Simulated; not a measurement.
# BYbRh3, PBE +U: a self-consistent calculation at fixed positions

Program: an electronic-structure code (development build), plane waves with its own PAW datasets. The cell matches entry 1511320 of the Crystallography Open Database, at 1.018 times its volume per atom.

## Input

Lengths are in Å, energies in eV and positions fractional. Keys for the starting density, mixing and convergence are left out.

```yaml
crystal:
  lattice:
    - [4.16438759, 0.0, 0.0]
    - [0.0, 4.16438759, 0.0]
    - [0.0, 0.0, 4.16438759]
  atoms:
    - { symbol: B, position: [0.5, 0.5, 0.5] }
    - { symbol: Yb, position: [0.0, 0.0, 0.0] }
    - { symbol: Rh, position: [0.0, 0.5, 0.5] }
    - { symbol: Rh, position: [0.5, 0.0, 0.5] }
    - { symbol: Rh, position: [0.5, 0.5, 0.0] }
kpoints:
  mp_grid: { grid: [4, 4, 4], shift: [0.5, 0.5, 0.5] }
magnetization:
  spin_polarized: true
scf:
  occupations: { method: fermi_dirac, width: 0.0498 }
hamiltonian:
  pseudopotentials: { kind: paw }
  xc: pbe
  hubbard:
    projectors: all-electron-ortho-atomic
    sites: [{ species: Yb, l: f, u_eff: 6.14 }]
basis:
  ecutwfc: 420
```

## Result

- Free energy: -33161.7232 eV per cell, -6632.3446 eV per atom (its zero depends on the PAW datasets)
- Energy extrapolated to zero smearing: -33161.6989 eV per cell
- Valence electrons: 78
- k-points at the start of the run: 32 (the crystal's symmetry wasn't imposed)
- Spin: collinear
- Total spin moment of the cell: about 0.9 μB

Electrons near each atom are the smooth valence density's integral over a sphere (radii in Å: B 1.15, Yb 1.40, Rh 1.40). The spheres may overlap, only waves up to 11 Å⁻¹ are summed, and the values aren't ionic charges. The spin moments are the program's own, from other spheres that don't overlap.

| Atom | Electrons | Spin moment, μB |
|---|---|---|
| B 1 | 3.49 | 0.00 |
| Yb 2 | 22.05 | 0.88 |
| Rh 3 | 16.49 | 0.01 |
| Rh 4 | 16.49 | 0.01 |
| Rh 5 | 16.49 | 0.01 |

Eigenvalues of the Hubbard occupation matrices (spin up; spin down):

- Yb 2 4f: 1.00 1.00 1.00 1.00 1.00 1.00 1.00; 0.14 1.00 1.00 1.00 1.00 1.00 1.00

Long-wave Fourier components of the smooth valence density, as its integral over the cell times exp(-iG·r), in electrons:

| h k l | d, Å | Re | Im |
|---|---|---|---|
| 0 0 1 | 4.164 | 3.95 | 0.00 |
| 0 1 0 | 4.164 | 3.95 | 0.00 |
| 1 0 0 | 4.164 | 3.95 | 0.00 |
| 0 1 1 | 2.945 | 6.84 | 0.00 |
| 0 1 -1 | 2.945 | 6.84 | 0.00 |
| 1 0 1 | 2.945 | 6.84 | 0.00 |
| 1 0 -1 | 2.945 | 6.84 | 0.00 |
| 1 1 0 | 2.945 | 6.84 | 0.00 |
| 1 -1 0 | 2.945 | 6.84 | 0.00 |
| 1 1 1 | 2.404 | 38.6 | 0.00 |
| 1 1 -1 | 2.404 | 38.6 | 0.00 |
| 1 -1 1 | 2.404 | 38.6 | 0.00 |
| 1 -1 -1 | 2.404 | 38.6 | 0.00 |
| 0 0 2 | 2.082 | 34.0 | 0.00 |

This state isn't known to be the ground state.
